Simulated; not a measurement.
# SnMn3N, PBE with spin-orbit coupling: a self-consistent calculation at fixed positions

Program: an electronic-structure code (development build), plane waves with its own PAW datasets. The cell is strained, with displaced atoms. It was generated, and needn't be a real material.

## Input

Lengths are in Å, energies in eV and positions fractional. Keys for the starting density, mixing and convergence are left out.

```yaml
crystal:
  lattice:
    - [4.097184, -0.026615, -0.015556]
    - [-0.026615, 4.042509, -0.019886]
    - [-0.015556, -0.019886, 4.063617]
  atoms:
    - { symbol: Sn, position: [0.988465, 0.983547, 0.961432] }
    - { symbol: Mn, position: [0.996965, 0.469475, 0.54197] }
    - { symbol: Mn, position: [0.506826, 0.981559, 0.525212] }
    - { symbol: Mn, position: [0.50334, 0.551613, 0.976621] }
    - { symbol: "N", position: [0.541203, 0.489911, 0.46488] }
kpoints:
  mp_grid: { grid: [5, 5, 5], shift: [0.5, 0.5, 0.5] }
magnetization:
  noncollinear: true
  spin_orbit: true
scf:
  occupations: { method: fermi_dirac, width: 0.1204 }
hamiltonian:
  pseudopotentials: { kind: paw_fr }
  xc: pbe
basis:
  ecutwfc: 420
```

## Result

- Free energy: -18106.5076 eV per cell, -3621.3015 eV per atom (its zero depends on the PAW datasets)
- Energy extrapolated to zero smearing: -18106.3100 eV per cell
- Valence electrons: 64
- k-points at the start of the run: 63
- Spin: spinor wavefunctions, with every site's spin moment under 0.01 μB

Electrons near each atom are the smooth valence density's integral over a sphere (radii in Å: Sn 1.40, Mn 1.40, N 1.02). The spheres may overlap, only waves up to 11 Å⁻¹ are summed, and the values aren't ionic charges.

| Atom | Electrons |
|---|---|
| Sn 1 | 12.43 |
| Mn 2 | 14.82 |
| Mn 3 | 14.77 |
| Mn 4 | 14.77 |
| N 5 | 4.95 |

Long-wave Fourier components of the smooth valence density, as its integral over the cell times exp(-iG·r), in electrons:

| h k l | d, Å | Re | Im |
|---|---|---|---|
| 1 0 0 | 4.097 | -5.83 | 2.79 |
| 0 0 1 | 4.063 | -5.70 | 8.48 |
| 0 1 0 | 4.042 | -5.20 | 3.77 |
| 1 -1 0 | 2.896 | 0.53 | 5.17 |
| 1 0 -1 | 2.896 | 0.89 | -2.84 |
| 0 1 -1 | 2.880 | 1.22 | 4.78 |
| 1 0 1 | 2.874 | 0.66 | 1.47 |
| 1 1 0 | 2.859 | 0.31 | -5.60 |
| 0 1 1 | 2.852 | 0.39 | 5.06 |
| 1 -1 1 | 2.360 | 27.6 | -1.01 |
| 1 -1 -1 | 2.357 | 29.9 | 1.84 |
| 1 1 -1 | 2.352 | 27.8 | 2.54 |
| 1 1 1 | 2.325 | 28.8 | -0.42 |
| 2 0 0 | 2.048 | 30.1 | -0.95 |

A later search on this cell and these settings reached a state 208 meV per atom lower, so the state above isn't the ground state.
